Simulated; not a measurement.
# Fe2Cl2O2, a composed functional: a self-consistent calculation at fixed positions

Program: an electronic-structure code (development build), plane waves with its own PAW datasets. The cell is a known structure type with other elements put in, at an estimated volume. It was generated, and needn't be a real material.

## Input

Lengths are in Å, energies in eV and positions fractional. Keys for the starting density, mixing and convergence are left out.

```yaml
crystal:
  lattice:
    - [3.726084, 0.0, 0.0]
    - [0.0, 3.25293, 0.0]
    - [0.0, 0.0, 7.797175]
  atoms:
    - { symbol: Fe, position: [0.0, 0.5, 0.1148], spin: 4.0 }
    - { symbol: Fe, position: [0.5, 0.0, 0.8852], spin: 4.0 }
    - { symbol: Cl, position: [0.0, 0.0, 0.3279] }
    - { symbol: Cl, position: [0.5, 0.5, 0.6721] }
    - { symbol: O, position: [0.0, 0.0, 0.9542] }
    - { symbol: O, position: [0.5, 0.5, 0.0458] }
kpoints:
  mp_grid: { grid: [5, 6, 3], shift: [0, 0, 0] }
magnetization:
  spin_polarized: true
scf:
  occupations: { method: fermi_dirac }
hamiltonian:
  pseudopotentials: { kind: paw }
  xc: { preset: r2scan0, exx: 0.29 }
basis:
  ecutwfc: 500
```

## Result

- Free energy: -12274.8488 eV per cell, -2045.8081 eV per atom (its zero depends on the PAW datasets)
- Energy extrapolated to zero smearing: -12274.8488 eV per cell
- Valence electrons: 58
- k-points at the start of the run: 24
- Spin: collinear
- Total spin moment of the cell: about 10.0 μB

Electrons near each atom are the smooth valence density's integral over a sphere (radii in Å: Fe 1.40, Cl 1.28, O 0.95). The spheres may overlap, only waves up to 11 Å⁻¹ are summed, and the values aren't ionic charges. The spin moments are the program's own, from other spheres that don't overlap.

| Atom | Electrons | Spin moment, μB |
|---|---|---|
| Fe 1 | 15.72 | 4.05 |
| Fe 2 | 15.72 | 4.05 |
| Cl 3 | 6.32 | 0.18 |
| Cl 4 | 6.32 | 0.18 |
| O 5 | 5.87 | 0.40 |
| O 6 | 5.87 | 0.40 |

Long-wave Fourier components of the smooth valence density, as its integral over the cell times exp(-iG·r), in electrons:

| h k l | d, Å | Re | Im |
|---|---|---|---|
| 0 0 1 | 7.797 | 27.4 | 0.00 |
| 0 0 2 | 3.899 | 6.55 | 0.00 |
| 1 0 1 | 3.362 | 0.00 | -19.9 |
| 1 0 -1 | 3.362 | 0.00 | 19.9 |
| 0 1 1 | 3.002 | 0.00 | 10.9 |
| 0 1 -1 | 3.002 | 0.00 | -10.9 |
| 1 0 2 | 2.694 | 0.00 | -11.3 |
| 1 0 -2 | 2.694 | 0.00 | 11.3 |
| 0 0 3 | 2.599 | -0.56 | 0.00 |
| 0 1 2 | 2.498 | 0.00 | 28.2 |
| 0 1 -2 | 2.498 | 0.00 | -28.2 |
| 1 1 0 | 2.450 | -6.88 | 0.00 |
| 1 -1 0 | 2.450 | -6.88 | 0.00 |
| 1 1 1 | 2.338 | -9.11 | 0.00 |

This state isn't known to be the ground state. A hybrid can settle in a wrong state on a partly filled d or f shell, so these values are doubtful.
